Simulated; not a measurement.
# YSn3, PBE0: a self-consistent calculation at fixed positions

Program: an electronic-structure code (development build), plane waves with its own PAW datasets. The cell is a crystal's, with a point defect. It was generated, and needn't be a real material.

## Input

Lengths are in Å, energies in eV and positions fractional. Keys for the starting density, mixing and convergence are left out.

```yaml
crystal:
  lattice:
    - [4.642865, -0.021231, -0.011712]
    - [-0.021231, 4.629039, -0.008251]
    - [-0.011712, -0.008251, 4.662703]
  atoms:
    - { symbol: "Y", position: [0.969199, 0.532264, 0.497193] }
    - { symbol: Sn, position: [0.503398, 0.028141, 0.494351] }
    - { symbol: Sn, position: [0.520118, 0.419398, 0.964259] }
    - { symbol: Sn, position: [0.990425, 0.00519, 0.959901] }
kpoints:
  mp_grid: { grid: [2, 3, 2], shift: [0, 0, 0] }
magnetization:
  spin_polarized: false
scf:
  occupations: { method: fermi_dirac }
hamiltonian:
  pseudopotentials: { kind: paw }
  xc: pbe0
basis:
  ecutwfc: 420
```

## Result

The hybrid ran on the mesh above. Its free energy and density were then corrected to a 4×4×4 mesh, by adding the change that a PBE run showed between the two meshes.

- Free energy: -21934.8627 eV per cell, -5483.7157 eV per atom (its zero depends on the PAW datasets)
- Valence electrons: 53
- k-points at the start of the run: 8
- Spin: not polarised

Electrons near each atom are the smooth valence density's integral over a sphere (radii in Å: Y 1.40, Sn 1.40). The spheres may overlap, only waves up to 11 Å⁻¹ are summed, and the values aren't ionic charges.

| Atom | Electrons |
|---|---|
| Y 1 | 8.84 |
| Sn 2 | 12.30 |
| Sn 3 | 12.33 |
| Sn 4 | 12.30 |

Long-wave Fourier components of the smooth valence density, as its integral over the cell times exp(-iG·r), in electrons:

| h k l | d, Å | Re | Im |
|---|---|---|---|
| 0 0 1 | 4.663 | 2.58 | 4.63 |
| 1 0 0 | 4.643 | -3.31 | 3.75 |
| 0 1 0 | 4.629 | 4.55 | -5.92 |
| 1 0 -1 | 3.298 | 3.60 | -0.22 |
| 1 -1 0 | 3.293 | 1.95 | -8.02 |
| 0 1 -1 | 3.291 | -3.05 | -4.27 |
| 1 0 1 | 3.282 | 2.81 | 0.77 |
| 0 1 1 | 3.279 | -1.09 | -3.77 |
| 1 1 0 | 3.263 | 2.69 | 5.22 |
| 1 -1 -1 | 2.691 | 23.5 | -4.15 |
| 1 -1 1 | 2.689 | 25.0 | 2.80 |
| 1 1 -1 | 2.681 | 26.0 | -2.28 |
| 1 1 1 | 2.666 | 24.6 | 5.00 |
| 0 0 2 | 2.331 | 21.2 | 6.36 |

This state isn't known to be the ground state.
